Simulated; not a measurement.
# Br4Bi2Zn2S2, revPBE: a self-consistent calculation at fixed positions

Program: an electronic-structure code (development build), plane waves with its own PAW datasets. The cell is a known structure type with other elements put in, at an estimated volume. It was generated, and needn't be a real material.

## Input

Lengths are in Å, energies in eV and positions fractional. Keys for the starting density, mixing and convergence are left out.

```yaml
crystal:
  lattice:
    - [4.034091, 0.0, 0.0]
    - [2.017045, -6.964927, 0.0]
    - [0.0, 0.0, -8.964194]
  atoms:
    - { symbol: Br, position: [0.34378, 0.31244, 0.43785] }
    - { symbol: Br, position: [0.65622, 0.68756, 0.93785] }
    - { symbol: Br, position: [0.65622, 0.68756, 0.56215] }
    - { symbol: Br, position: [0.34378, 0.31244, 0.06215] }
    - { symbol: Bi, position: [0.29152, 0.41696, 0.75] }
    - { symbol: Bi, position: [0.70848, 0.58304, 0.25] }
    - { symbol: Zn, position: [0.0, 0.0, 0.5] }
    - { symbol: Zn, position: [0.0, 0.0, 0.0] }
    - { symbol: S, position: [0.91903, 0.16194, 0.75] }
    - { symbol: S, position: [0.08097, 0.83806, 0.25] }
kpoints:
  mp_grid: { grid: [5, 3, 2], shift: [0.0, 0.5, 0.5] }
magnetization:
  spin_polarized: false
scf:
  occupations: { method: gaussian, width: 0.1248 }
  lower_state_search: "off"
hamiltonian:
  pseudopotentials: { kind: paw }
  xc: revpbe
basis:
  ecutwfc: 420
```

## Result

- Free energy: -44423.9897 eV per cell, -4442.3990 eV per atom (its zero depends on the PAW datasets)
- Energy extrapolated to zero smearing: -44423.9739 eV per cell
- Valence electrons: 94
- k-points at the start of the run: 8
- Spin: not polarised

Electrons near each atom are the smooth valence density's integral over a sphere (radii in Å: Br 1.40, Bi 1.40, Zn 1.40, S 1.32). The spheres may overlap, only waves up to 11 Å⁻¹ are summed, and the values aren't ionic charges.

| Atom | Electrons |
|---|---|
| Br 1 | 6.09 |
| Br 2 | 6.09 |
| Br 3 | 6.09 |
| Br 4 | 6.09 |
| Bi 5 | 12.65 |
| Bi 6 | 12.65 |
| Zn 7 | 10.94 |
| Zn 8 | 10.94 |
| S 9 | 5.31 |
| S 10 | 5.31 |

Long-wave Fourier components of the smooth valence density, as its integral over the cell times exp(-iG·r), in electrons:

| h k l | d, Å | Re | Im |
|---|---|---|---|
| 0 1 0 | 6.965 | -4.01 | 0.00 |
| 0 1 1 | 5.500 | 12.3 | 0.00 |
| 0 1 -1 | 5.500 | -12.3 | 0.00 |
| 0 0 2 | 4.482 | 3.46 | 0.00 |
| 1 1 0 | 3.875 | 11.1 | 0.00 |
| 1 0 0 | 3.875 | 11.1 | 0.00 |
| 0 1 2 | 3.769 | 27.2 | 0.00 |
| 0 1 -2 | 3.769 | 27.2 | 0.00 |
| 1 1 1 | 3.557 | -9.71 | 0.00 |
| 1 1 -1 | 3.557 | 9.71 | 0.00 |
| 1 0 1 | 3.557 | 9.70 | 0.00 |
| 1 0 -1 | 3.557 | -9.70 | 0.00 |
| 0 2 0 | 3.482 | 13.9 | 0.00 |
| 0 2 1 | 3.246 | -5.74 | 0.00 |

This state isn't known to be the ground state.
